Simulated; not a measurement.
# C2Cs2Na, r2SCAN: a self-consistent calculation at fixed positions

Program: an electronic-structure code (development build), plane waves with its own PAW datasets. The cell is a known structure type with other elements put in, then strained and with its atoms displaced. It was generated, and needn't be a real material.

## Input

Lengths are in Å, energies in eV and positions fractional. Keys for the starting density, mixing and convergence are left out.

```yaml
crystal:
  lattice:
    - [5.66006, -0.05458, -0.030041]
    - [-2.877297, 4.961782, -0.027642]
    - [-0.027903, -0.045756, 5.329936]
  atoms:
    - { symbol: C, position: [0.004121, 0.006165, 0.407922] }
    - { symbol: C, position: [0.996032, 0.992186, 0.639666] }
    - { symbol: Cs, position: [0.328829, 0.665393, 0.26517] }
    - { symbol: Cs, position: [0.664983, 0.336286, 0.741393] }
    - { symbol: Na, position: [3.5e-05, 0.01068, 0.010582] }
kpoints:
  mp_grid: { grid: [4, 4, 4], shift: [0.0, 0.5, 0.5] }
magnetization:
  spin_polarized: false
scf:
  occupations: { method: fermi_dirac }
  lower_state_search: "off"
hamiltonian:
  pseudopotentials: { kind: paw }
  xc: r2scan
basis:
  ecutwfc: 500
```

## Result

- Free energy: -13361.0017 eV per cell, -2672.2003 eV per atom (its zero depends on the PAW datasets)
- Energy extrapolated to zero smearing: -13360.9405 eV per cell
- Valence electrons: 35
- k-points at the start of the run: 32
- Spin: not polarised

Electrons near each atom are the smooth valence density's integral over a sphere (radii in Å: C 1.06, Cs 1.40, Na 1.40). The spheres may overlap, only waves up to 11 Å⁻¹ are summed, and the values aren't ionic charges.

| Atom | Electrons |
|---|---|
| C 1 | 4.25 |
| C 2 | 4.29 |
| Cs 3 | 6.69 |
| Cs 4 | 6.69 |
| Na 5 | 8.83 |

Long-wave Fourier components of the smooth valence density, as its integral over the cell times exp(-iG·r), in electrons:

| h k l | d, Å | Re | Im |
|---|---|---|---|
| 0 0 1 | 5.329 | 1.71 | 0.25 |
| 1 -1 0 | 4.950 | 9.02 | 0.30 |
| 0 1 0 | 4.933 | 8.85 | -0.49 |
| 1 0 0 | 4.868 | 9.08 | -0.07 |
| 0 1 -1 | 3.652 | -3.61 | -0.76 |
| 1 -1 -1 | 3.628 | -3.96 | 0.00 |
| 1 0 -1 | 3.627 | 10.4 | 0.13 |
| 1 -1 1 | 3.626 | 10.3 | 0.69 |
| 0 1 1 | 3.589 | 9.85 | -0.48 |
| 1 0 1 | 3.563 | -3.77 | 0.20 |
| 1 -2 0 | 2.868 | 16.5 | 0.98 |
| 2 -1 0 | 2.829 | 16.3 | 0.64 |
| 1 1 0 | 2.820 | 16.2 | -0.34 |
| 0 0 2 | 2.665 | 1.88 | -0.76 |

This state isn't known to be the ground state.
